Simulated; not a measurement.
# Rb2Sc2S4Se, r2SCAN: a self-consistent calculation at fixed positions

Program: an electronic-structure code (development build), plane waves with its own PAW datasets. The cell is a crystal's, with a point defect. It was generated, and needn't be a real material.

## Input

Lengths are in Å, energies in eV and positions fractional. Keys for the starting density, mixing and convergence are left out.

```yaml
crystal:
  lattice:
    - [6.045541, 3.474711, -0.000471]
    - [-1.988413, 3.428347, -0.040602]
    - [0.026182, -2.362892, 8.281273]
  atoms:
    - { symbol: Rb, position: [0.003972, 0.010668, 0.002049] }
    - { symbol: Rb, position: [0.49753, 0.49409, 0.997258] }
    - { symbol: Sc, position: [0.249896, 0.748281, 0.502342] }
    - { symbol: Sc, position: [0.74788, 0.24779, 0.502991] }
    - { symbol: S, position: [0.116673, 0.34861, 0.682278] }
    - { symbol: S, position: [0.615591, 0.844235, 0.689553] }
    - { symbol: S, position: [0.383835, 0.154173, 0.316323] }
    - { symbol: S, position: [0.885187, 0.660641, 0.315759] }
    - { symbol: Se, position: [0.727191, 0.188163, 0.227571] }
kpoints:
  mp_grid: { grid: [3, 5, 2], shift: [0.5, 0.0, 0.5] }
magnetization:
  spin_polarized: false
scf:
  occupations: { method: cold, width: 0.1509 }
  lower_state_search: "off"
hamiltonian:
  pseudopotentials: { kind: paw }
  xc: r2scan
basis:
  ecutwfc: 500
```

## Result

- Free energy: -19949.5677 eV per cell, -2216.6186 eV per atom (its zero depends on the PAW datasets)
- Energy extrapolated to zero smearing: -19949.5677 eV per cell
- Valence electrons: 80
- k-points at the start of the run: 15
- Spin: not polarised

Electrons near each atom are the smooth valence density's integral over a sphere (radii in Å: Rb 1.40, Sc 1.40, S 1.32, Se 1.40). The spheres may overlap, only waves up to 11 Å⁻¹ are summed, and the values aren't ionic charges.

| Atom | Electrons |
|---|---|
| Rb 1 | 7.50 |
| Rb 2 | 7.51 |
| Sc 3 | 9.24 |
| Sc 4 | 9.57 |
| S 5 | 5.31 |
| S 6 | 5.30 |
| S 7 | 5.35 |
| S 8 | 5.61 |
| Se 9 | 15.64 |

Long-wave Fourier components of the smooth valence density, as its integral over the cell times exp(-iG·r), in electrons:

| h k l | d, Å | Re | Im |
|---|---|---|---|
| 0 0 1 | 8.260 | -10.8 | -14.4 |
| 1 0 0 | 6.905 | -2.33 | 14.2 |
| 1 0 -1 | 5.704 | -14.0 | 0.15 |
| 1 0 1 | 4.967 | 12.9 | 3.52 |
| 0 0 2 | 4.130 | 3.35 | -4.02 |
| 0 1 -1 | 3.871 | 12.3 | 3.07 |
| 0 1 0 | 3.836 | 4.90 | -12.2 |
| 1 0 -2 | 3.784 | -1.66 | -12.0 |
| 2 0 0 | 3.452 | -13.9 | -3.77 |
| 1 1 -1 | 3.415 | -6.42 | 10.4 |
| 1 -1 0 | 3.410 | -13.7 | 3.17 |
| 2 0 -1 | 3.356 | 12.7 | -11.3 |
| 1 0 2 | 3.345 | 4.82 | -11.2 |
| 1 -1 1 | 3.339 | 12.1 | 11.4 |

This state isn't known to be the ground state.
